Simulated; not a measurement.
# K2PtCl6, PBE: a self-consistent calculation at fixed positions

Program: an electronic-structure code (development build), plane waves with its own PAW datasets. The cell is strained, with displaced atoms. It was generated, and needn't be a real material.

## Input

Lengths are in Å, energies in eV and positions fractional. Keys for the starting density, mixing and convergence are left out.

```yaml
crystal:
  lattice:
    - [-0.06276, 4.782965, 4.843629]
    - [4.826597, -0.150855, 4.931724]
    - [4.754242, 4.798705, -0.0785]
  atoms:
    - { symbol: K, position: [0.256406, 0.233898, 0.264264] }
    - { symbol: K, position: [0.712791, 0.788482, 0.738701] }
    - { symbol: Pt, position: [0.007138, 0.019836, 0.012918] }
    - { symbol: Cl, position: [0.767343, 0.211829, 0.266976] }
    - { symbol: Cl, position: [0.19127, 0.70282, 0.302099] }
    - { symbol: Cl, position: [0.281943, 0.763159, 0.743489] }
    - { symbol: Cl, position: [0.734276, 0.216576, 0.82478] }
    - { symbol: Cl, position: [0.268972, 0.275074, 0.71812] }
    - { symbol: Cl, position: [0.768532, 0.73683, 0.271974] }
kpoints:
  mp_grid: { grid: [3, 3, 3], shift: [0.0, 0.0, 0.0] }
magnetization:
  spin_polarized: false
scf:
  occupations: { method: gaussian, width: 0.066 }
  lower_state_search: "off"
hamiltonian:
  pseudopotentials: { kind: paw }
  xc: pbe
basis:
  ecutwfc: 420
```

## Result

- Free energy: -22084.6847 eV per cell, -2453.8539 eV per atom (its zero depends on the PAW datasets)
- Energy extrapolated to zero smearing: -22084.6847 eV per cell
- Valence electrons: 78
- k-points at the start of the run: 14
- Spin: not polarised

Electrons near each atom are the smooth valence density's integral over a sphere (radii in Å: K 1.40, Pt 1.40, Cl 1.28). The spheres may overlap, only waves up to 11 Å⁻¹ are summed, and the values aren't ionic charges.

| Atom | Electrons |
|---|---|
| K 1 | 7.81 |
| K 2 | 7.82 |
| Pt 3 | 17.01 |
| Cl 4 | 6.37 |
| Cl 5 | 6.21 |
| Cl 6 | 6.17 |
| Cl 7 | 6.27 |
| Cl 8 | 6.12 |
| Cl 9 | 6.11 |

Long-wave Fourier components of the smooth valence density, as the integral over the cell of the density times exp(-iG·r), in electrons:

| h k l | d, Å | Re | Im |
|---|---|---|---|
| 0 1 0 | 5.744 | 17.7 | -1.89 |
| 0 0 1 | 5.630 | 12.0 | -1.55 |
| 1 0 0 | 5.609 | 14.2 | -0.49 |
| 1 1 1 | 5.512 | 20.2 | -3.67 |
| 1 1 0 | 4.925 | 9.91 | 3.04 |
| 1 0 1 | 4.863 | 11.7 | -4.18 |
| 0 1 1 | 4.820 | 11.0 | -3.97 |
| 0 1 -1 | 3.521 | 16.4 | -4.99 |
| 1 -1 0 | 3.472 | 14.3 | 4.24 |
| 1 2 1 | 3.447 | 13.6 | -0.80 |
| 1 0 -1 | 3.443 | 13.4 | 8.70 |
| 2 1 1 | 3.403 | 14.8 | -4.76 |
| 1 1 2 | 3.377 | 14.5 | -0.94 |
| 1 2 0 | 2.997 | 11.2 | -4.29 |

This state isn't known to be the ground state.
